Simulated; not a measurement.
# Sn2Nd2Ag2, PBE: a self-consistent calculation at fixed positions

Program: an electronic-structure code (development build), plane waves with its own PAW datasets. The cell is a known structure type with other elements put in, then strained and with its atoms displaced. It was generated, and needn't be a real material.

## Input

Lengths are in Å, energies in eV and positions fractional. Keys for the starting density, mixing and convergence are left out.

```yaml
crystal:
  lattice:
    - [4.852197, 0.041874, 0.011364]
    - [-2.389834, 4.172296, 0.005197]
    - [0.017731, 0.019601, 7.451215]
  atoms:
    - { symbol: Sn, position: [0.308824, 0.625437, 0.301404] }
    - { symbol: Sn, position: [0.672808, 0.326321, 0.777981] }
    - { symbol: Nd, position: [0.020125, 0.083882, 0.964979], spin: 3.0 }
    - { symbol: Nd, position: [0.996231, 0.994675, 0.533665], spin: 3.0 }
    - { symbol: Ag, position: [0.315999, 0.687089, 0.724239] }
    - { symbol: Ag, position: [0.677189, 0.279102, 0.175807] }
kpoints:
  mp_grid: { grid: [4, 4, 3], shift: [0.0, 0.0, 0.5] }
magnetization:
  spin_polarized: true
scf:
  occupations: { method: fermi_dirac, width: 0.0902 }
hamiltonian:
  pseudopotentials: { kind: paw }
  xc: pbe
basis:
  ecutwfc: 420
```

## Result

- Free energy: -41893.5815 eV per cell, -6982.2636 eV per atom (its zero depends on the PAW datasets)
- Energy extrapolated to zero smearing: -41893.4567 eV per cell
- Valence electrons: 94
- k-points at the start of the run: 26
- Spin: collinear
- Total spin moment of the cell: about 6.8 μB

Electrons near each atom are the smooth valence density's integral over a sphere (radii in Å: Sn 1.40, Nd 1.40, Ag 1.40). The spheres may overlap, only waves up to 11 Å⁻¹ are summed, and the values aren't ionic charges. The spin moments are the program's own, from other spheres that don't overlap.

| Atom | Electrons | Spin moment, μB |
|---|---|---|
| Sn 1 | 12.28 | -0.03 |
| Sn 2 | 12.49 | -0.02 |
| Nd 3 | 11.66 | 3.23 |
| Nd 4 | 11.60 | 3.33 |
| Ag 5 | 18.21 | -0.01 |
| Ag 6 | 18.10 | -0.01 |

Long-wave Fourier components of the smooth valence density, as its integral over the cell times exp(-iG·r), in electrons:

| h k l | d, Å | Re | Im |
|---|---|---|---|
| 0 0 1 | 7.451 | 3.28 | 7.27 |
| 1 0 0 | 4.231 | -3.23 | -1.71 |
| 0 1 0 | 4.193 | -3.71 | -7.13 |
| 1 -1 0 | 4.168 | -15.3 | 6.36 |
| 0 0 2 | 3.725 | -24.0 | -6.91 |
| 1 0 1 | 3.690 | 6.16 | 13.4 |
| 1 0 -1 | 3.669 | -9.50 | 8.67 |
| 0 1 1 | 3.662 | -9.99 | -14.2 |
| 0 1 -1 | 3.646 | 10.0 | -18.5 |
| 1 -1 1 | 3.640 | -6.53 | -4.26 |
| 1 -1 -1 | 3.636 | -1.40 | -8.66 |
| 1 0 2 | 2.805 | 31.6 | 5.69 |
| 0 1 2 | 2.792 | 17.9 | -5.43 |
| 1 0 -2 | 2.787 | 16.5 | -0.16 |

This state isn't known to be the ground state. An open f shell has many self-consistent states, and a run often ends in a higher one.
